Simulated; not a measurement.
# AuLa, a composed functional: a self-consistent calculation at fixed positions

Program: an electronic-structure code (development build), plane waves with its own PAW datasets. The cell is a known structure type with other elements put in, at an estimated volume. It was generated, and needn't be a real material.

## Input

Lengths are in Å, energies in eV and positions fractional. Keys for the starting density, mixing and convergence are left out.

```yaml
crystal:
  lattice:
    - [3.729633, 0.0, 0.0]
    - [0.0, 3.729633, 0.0]
    - [0.0, 0.0, 3.729633]
  atoms:
    - { symbol: Au, position: [0.0, 0.0, 0.0] }
    - { symbol: La, position: [0.5, 0.5, 0.5] }
kpoints:
  mp_grid: { grid: [5, 5, 5], shift: [0.0, 0.0, 0.0] }
magnetization:
  spin_polarized: false
scf:
  occupations: { method: fermi_dirac }
  lower_state_search: "off"
hamiltonian:
  pseudopotentials: { kind: paw }
  xc: { exchange: { rpw86: 0.57, pbe: 0.43 }, correlation: pbesol }
basis:
  ecutwfc: 420
```

## Result

- Free energy: -19505.4675 eV per cell, -9752.7337 eV per atom (its zero depends on the PAW datasets)
- Energy extrapolated to zero smearing: -19505.4369 eV per cell
- Valence electrons: 30
- k-points at the start of the run: 10
- Spin: not polarised

Electrons near each atom are the smooth valence density's integral over a sphere (radii in Å: Au 1.40, La 1.40). The spheres may overlap, only waves up to 11 Å⁻¹ are summed, and the values aren't ionic charges.

| Atom | Electrons |
|---|---|
| Au 1 | 17.90 |
| La 2 | 8.23 |

Long-wave Fourier components of the smooth valence density, as the integral over the cell of the density times exp(-iG·r), in electrons:

| h k l | d, Å | Re | Im |
|---|---|---|---|
| 0 0 1 | 3.730 | 8.36 | 0.00 |
| 0 1 0 | 3.730 | 8.36 | 0.00 |
| 1 0 0 | 3.730 | 8.36 | 0.00 |
| 0 1 1 | 2.637 | 13.4 | 0.00 |
| 0 1 -1 | 2.637 | 13.4 | 0.00 |
| 1 0 1 | 2.637 | 13.4 | 0.00 |
| 1 0 -1 | 2.637 | 13.4 | 0.00 |
| 1 1 0 | 2.637 | 13.4 | 0.00 |
| 1 -1 0 | 2.637 | 13.4 | 0.00 |
| 1 1 1 | 2.153 | 5.90 | 0.00 |
| 1 1 -1 | 2.153 | 5.90 | 0.00 |
| 1 -1 1 | 2.153 | 5.90 | 0.00 |
| 1 -1 -1 | 2.153 | 5.90 | 0.00 |
| 0 0 2 | 1.865 | 7.18 | 0.00 |

This state isn't known to be the ground state.
